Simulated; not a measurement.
# Sc4Mo2Si4C2, a composed functional: a self-consistent calculation at fixed positions

Program: an electronic-structure code (development build), plane waves with its own PAW datasets. The cell is a known structure type with other elements put in, then strained and with its atoms displaced. It was generated, and needn't be a real material.

## Input

Lengths are in Å, energies in eV and positions fractional. Keys for the starting density, mixing and convergence are left out.

```yaml
crystal:
  lattice:
    - [6.527982, 0.058759, 0.010495]
    - [0.058759, 6.63994, 0.051878]
    - [0.006334, 0.031311, 4.119316]
  atoms:
    - { symbol: Sc, position: [0.177848, 0.673698, 0.490016] }
    - { symbol: Sc, position: [0.316325, 0.174101, 0.4822] }
    - { symbol: Sc, position: [0.825329, 0.318206, 0.503852] }
    - { symbol: Sc, position: [0.678067, 0.823982, 0.503822] }
    - { symbol: Mo, position: [0.985478, 0.002078, 0.020371] }
    - { symbol: Mo, position: [0.495349, 0.502113, 0.000766] }
    - { symbol: Si, position: [0.629366, 0.132462, 0.004695] }
    - { symbol: Si, position: [0.874523, 0.635885, 0.98805] }
    - { symbol: Si, position: [0.375506, 0.864843, 0.995635] }
    - { symbol: Si, position: [0.126374, 0.380545, 0.011946] }
    - { symbol: C, position: [0.003004, 0.011751, 0.465796] }
    - { symbol: C, position: [0.500189, 0.492619, 0.521907] }
kpoints:
  mp_grid: { grid: [3, 3, 5], shift: [0.0, 0.0, 0.0] }
magnetization:
  spin_polarized: false
scf:
  occupations: { method: tetrahedron }
  lower_state_search: "off"
hamiltonian:
  pseudopotentials: { kind: paw }
  xc: { exchange: r2scan, correlation: pbesol }
basis:
  ecutwfc: 500
```

## Result

- Free energy: -21604.5582 eV per cell, -1800.3799 eV per atom (its zero depends on the PAW datasets)
- Valence electrons: 96
- k-points at the start of the run: 23
- Spin: not polarised

Electrons near each atom are the smooth valence density's integral over a sphere (radii in Å: Sc 1.40, Mo 1.40, Si 1.40, C 1.06). The spheres may overlap, only waves up to 11 Å⁻¹ are summed, and the values aren't ionic charges.

| Atom | Electrons |
|---|---|
| Sc 1 | 9.64 |
| Sc 2 | 9.64 |
| Sc 3 | 9.67 |
| Sc 4 | 9.63 |
| Mo 5 | 13.17 |
| Mo 6 | 13.04 |
| Si 7 | 3.72 |
| Si 8 | 3.72 |
| Si 9 | 3.66 |
| Si 10 | 3.71 |
| C 11 | 4.03 |
| C 12 | 3.89 |

Long-wave Fourier components of the smooth valence density, as its integral over the cell times exp(-iG·r), in electrons:

| h k l | d, Å | Re | Im |
|---|---|---|---|
| 0 1 0 | 6.639 | 0.12 | -0.33 |
| 1 0 0 | 6.527 | 0.48 | 0.53 |
| 1 1 0 | 4.696 | 16.9 | 0.90 |
| 1 -1 0 | 4.613 | 16.7 | 2.46 |
| 0 0 1 | 4.119 | -9.18 | -2.62 |
| 0 1 1 | 3.524 | -0.94 | -1.71 |
| 1 0 1 | 3.488 | -1.92 | -1.23 |
| 1 0 -1 | 3.479 | 1.04 | 2.73 |
| 0 1 -1 | 3.476 | 0.29 | 2.82 |
| 0 2 0 | 3.319 | 5.34 | -1.13 |
| 2 0 0 | 3.264 | 4.83 | 1.78 |
| 1 1 1 | 3.117 | 14.4 | 0.38 |
| 1 -1 -1 | 3.086 | 13.9 | 2.00 |
| 1 1 -1 | 3.077 | 13.2 | 2.05 |

This state isn't known to be the ground state.
